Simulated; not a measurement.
# Na8Hg2P4, PBE: a self-consistent calculation at fixed positions

Program: an electronic-structure code (development build), plane waves with its own PAW datasets. The cell is a slab in vacuum. It was generated, and needn't be a real material.

## Input

Lengths are in Å, energies in eV and positions fractional. Keys for the starting density, mixing and convergence are left out.

```yaml
crystal:
  lattice:
    - [5.06773, 0.0, 0.0]
    - [-2.493726, 11.057498, 0.0]
    - [0.0, 0.0, 21.0336383]
  atoms:
    - { symbol: Na, position: [0.063086, 0.424235, 0.47059635] }
    - { symbol: Na, position: [0.465543, 0.159987, 0.61814597] }
    - { symbol: Na, position: [0.443974, 0.211135, 0.45730964] }
    - { symbol: Na, position: [0.85951, 0.942436, 0.60922693] }
    - { symbol: Hg, position: [0.287754, 0.806151, 0.4619872] }
    - { symbol: Hg, position: [0.62219, 0.556809, 0.61101589] }
    - { symbol: P, position: [0.980249, 0.224599, 0.38064623] }
    - { symbol: P, position: [0.348636, 0.978858, 0.53445634] }
    - { symbol: P, position: [0.196906, 0.662048, 0.38789735] }
    - { symbol: P, position: [0.575936, 0.378468, 0.54244228] }
    - { symbol: Na, position: [0.890481, 0.012112, 0.4647994] }
    - { symbol: Na, position: [0.241841, 0.749638, 0.61935378] }
    - { symbol: Na, position: [0.66308, 0.604246, 0.45590611] }
    - { symbol: Na, position: [0.058799, 0.354219, 0.61912286] }
kpoints:
  mp_grid: { grid: [4, 2, 1], shift: [0.0, 0.5, 0.0] }
magnetization:
  spin_polarized: false
scf:
  occupations: { method: fermi_dirac }
hamiltonian:
  pseudopotentials: { kind: paw }
  xc: pbe
basis:
  ecutwfc: 420
```

## Result

- Free energy: -42539.3464 eV per cell, -3038.5247 eV per atom (its zero depends on the PAW datasets)
- Energy extrapolated to zero smearing: -42539.1471 eV per cell
- Valence electrons: 132
- k-points at the start of the run: 4
- Spin: not polarised

Electrons near each atom are the smooth valence density's integral over a sphere (radii in Å: Na 1.40, Hg 1.40, P 1.39). The spheres may overlap, only waves up to 11 Å⁻¹ are summed, and the values aren't ionic charges.

| Atom | Electrons |
|---|---|
| Na 1 | 8.28 |
| Na 2 | 8.30 |
| Na 3 | 8.34 |
| Na 4 | 8.24 |
| Hg 5 | 18.81 |
| Hg 6 | 18.60 |
| P 7 | 3.98 |
| P 8 | 4.41 |
| P 9 | 4.40 |
| P 10 | 4.41 |
| Na 11 | 8.26 |
| Na 12 | 8.20 |
| Na 13 | 8.25 |
| Na 14 | 8.23 |

Long-wave Fourier components of the smooth valence density, as its integral over the cell times exp(-iG·r), in electrons:

| h k l | d, Å | Re | Im |
|---|---|---|---|
| 0 0 1 | 21.034 | -112 | 18.9 |
| 0 1 0 | 11.057 | -8.31 | 11.3 |
| 0 0 2 | 10.517 | 64.1 | -23.6 |
| 0 1 1 | 9.787 | 5.40 | -16.8 |
| 0 1 -1 | 9.787 | 5.21 | -3.93 |
| 0 1 2 | 7.620 | 0.40 | 17.3 |
| 0 1 -2 | 7.620 | 3.34 | -1.76 |
| 0 0 3 | 7.011 | -11.9 | 8.17 |
| 0 1 3 | 5.921 | -4.58 | -12.4 |
| 0 1 -3 | 5.921 | -13.2 | 3.78 |
| 0 2 0 | 5.529 | -1.48 | -0.42 |
| 0 2 1 | 5.347 | 0.60 | 7.28 |
| 0 2 -1 | 5.347 | 0.85 | -11.1 |
| 0 0 4 | 5.258 | -21.5 | 21.8 |

This state isn't known to be the ground state.
